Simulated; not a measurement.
# Ge4Mn4Dy4, PBE: a self-consistent calculation at fixed positions

Program: an electronic-structure code (development build), plane waves with its own PAW datasets. The cell is strained, with displaced atoms. It was generated, and needn't be a real material.

## Input

Lengths are in Å, energies in eV and positions fractional. Keys for the starting density, mixing and convergence are left out.

```yaml
crystal:
  lattice:
    - [7.173117, -0.003939, 0.072153]
    - [-0.002292, 4.126472, 0.025]
    - [0.082971, 0.049414, 8.226948]
  atoms:
    - { symbol: Ge, position: [0.273543, 0.216166, 0.38296] }
    - { symbol: Ge, position: [0.21136, 0.740179, 0.879556] }
    - { symbol: Ge, position: [0.768645, 0.250684, 0.123319] }
    - { symbol: Ge, position: [0.718892, 0.751224, 0.618493] }
    - { symbol: Mn, position: [0.119049, 0.278873, 0.0871] }
    - { symbol: Mn, position: [0.383288, 0.723367, 0.579818] }
    - { symbol: Mn, position: [0.617099, 0.260089, 0.412096] }
    - { symbol: Mn, position: [0.879041, 0.769148, 0.914009] }
    - { symbol: Dy, position: [0.032245, 0.279741, 0.666454] }
    - { symbol: Dy, position: [0.483957, 0.73879, 0.1763] }
    - { symbol: Dy, position: [0.528005, 0.260678, 0.824261] }
    - { symbol: Dy, position: [0.975957, 0.749052, 0.320732] }
kpoints:
  mp_grid: { grid: [3, 4, 3], shift: [0.0, 0.0, 0.5] }
magnetization:
  spin_polarized: false
scf:
  occupations: { method: fermi_dirac }
  lower_state_search: "off"
hamiltonian:
  pseudopotentials: { kind: paw }
  xc: pbe
basis:
  ecutwfc: 420
```

## Result

- Free energy: -75183.9423 eV per cell, -6265.3285 eV per atom (its zero depends on the PAW datasets)
- Energy extrapolated to zero smearing: -75182.2658 eV per cell
- Valence electrons: 196
- k-points at the start of the run: 19
- Spin: not polarised

Electrons near each atom are the smooth valence density's integral over a sphere (radii in Å: Ge 1.40, Mn 1.40, Dy 1.40). The spheres may overlap, only waves up to 11 Å⁻¹ are summed, and the values aren't ionic charges.

| Atom | Electrons |
|---|---|
| Ge 1 | 13.08 |
| Ge 2 | 13.08 |
| Ge 3 | 13.10 |
| Ge 4 | 13.07 |
| Mn 5 | 14.30 |
| Mn 6 | 14.31 |
| Mn 7 | 14.32 |
| Mn 8 | 14.30 |
| Dy 9 | 17.92 |
| Dy 10 | 17.92 |
| Dy 11 | 17.92 |
| Dy 12 | 17.92 |

Long-wave Fourier components of the smooth valence density, as its integral over the cell times exp(-iG·r), in electrons:

| h k l | d, Å | Re | Im |
|---|---|---|---|
| 0 0 1 | 8.225 | -1.35 | -1.52 |
| 1 0 0 | 7.172 | -0.37 | 0.77 |
| 1 0 1 | 5.460 | 10.4 | 2.09 |
| 1 0 -1 | 5.353 | 8.34 | 1.37 |
| 0 1 0 | 4.126 | -6.89 | 0.46 |
| 0 0 2 | 4.113 | -9.19 | -0.83 |
| 0 1 1 | 3.706 | -2.01 | -2.03 |
| 0 1 -1 | 3.670 | 1.94 | 3.65 |
| 1 0 2 | 3.599 | 7.49 | -1.49 |
| 2 0 0 | 3.586 | 17.8 | -6.90 |
| 1 -1 0 | 3.579 | 1.36 | 0.98 |
| 1 1 0 | 3.575 | -0.95 | 3.13 |
| 1 0 -2 | 3.537 | -6.92 | -1.81 |
| 2 0 1 | 3.312 | 1.62 | -1.97 |

This state isn't known to be the ground state.
